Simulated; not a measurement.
# C2Rb2Pd, r2SCAN: a self-consistent calculation at fixed positions

Program: an electronic-structure code (development build), plane waves with its own PAW datasets. The cell matches entry 1526412 of the Crystallography Open Database, at 1.004 times its volume per atom.

## Input

Lengths are in Å, energies in eV and positions fractional. Keys for the starting density, mixing and convergence are left out.

```yaml
crystal:
  lattice:
    - [5.36488498, 0.0, 0.0]
    - [-2.68244249, 4.64612596, 0.0]
    - [0.0, 0.0, 5.29549722]
  atoms:
    - { symbol: C, position: [0.0, 0.0, 0.3809] }
    - { symbol: C, position: [0.0, 0.0, 0.6191] }
    - { symbol: Rb, position: [0.3333, 0.6667, 0.2775] }
    - { symbol: Rb, position: [0.6667, 0.3333, 0.7225] }
    - { symbol: Pd, position: [0.0, 0.0, 0.0] }
kpoints:
  mp_grid: { grid: [4, 4, 4], shift: [0.0, 0.0, 0.0] }
magnetization:
  spin_polarized: false
scf:
  occupations: { method: fermi_dirac }
  lower_state_search: "off"
hamiltonian:
  pseudopotentials: { kind: paw }
  xc: r2scan
basis:
  ecutwfc: 500
```

## Result

- Free energy: -14045.2736 eV per cell, -2809.0547 eV per atom (its zero depends on the PAW datasets)
- Energy extrapolated to zero smearing: -14045.2736 eV per cell
- Valence electrons: 44
- k-points at the start of the run: 24
- Spin: not polarised

Electrons near each atom are the smooth valence density's integral over a sphere (radii in Å: C 1.06, Rb 1.40, Pd 1.40). The spheres may overlap, only waves up to 11 Å⁻¹ are summed, and the values aren't ionic charges.

| Atom | Electrons |
|---|---|
| C 1 | 4.28 |
| C 2 | 4.28 |
| Rb 3 | 7.48 |
| Rb 4 | 7.48 |
| Pd 5 | 17.56 |

Long-wave Fourier components of the smooth valence density, as its integral over the cell times exp(-iG·r), in electrons:

| h k l | d, Å | Re | Im |
|---|---|---|---|
| 0 0 1 | 5.295 | 8.28 | 0.00 |
| 1 -1 0 | 4.646 | 15.4 | 0.00 |
| 1 0 0 | 4.646 | 15.4 | 0.00 |
| 0 1 0 | 4.646 | 15.4 | 0.00 |
| 1 -1 1 | 3.493 | 18.4 | 0.00 |
| 1 -1 -1 | 3.493 | 1.37 | 0.00 |
| 1 0 1 | 3.493 | 1.36 | 0.00 |
| 1 0 -1 | 3.493 | 18.4 | 0.00 |
| 0 1 1 | 3.493 | 18.4 | 0.00 |
| 0 1 -1 | 3.493 | 1.36 | 0.00 |
| 1 -2 0 | 2.682 | 21.6 | 0.00 |
| 2 -1 0 | 2.682 | 21.6 | 0.00 |
| 1 1 0 | 2.682 | 21.6 | 0.00 |
| 0 0 2 | 2.648 | 4.29 | 0.00 |

This state isn't known to be the ground state.
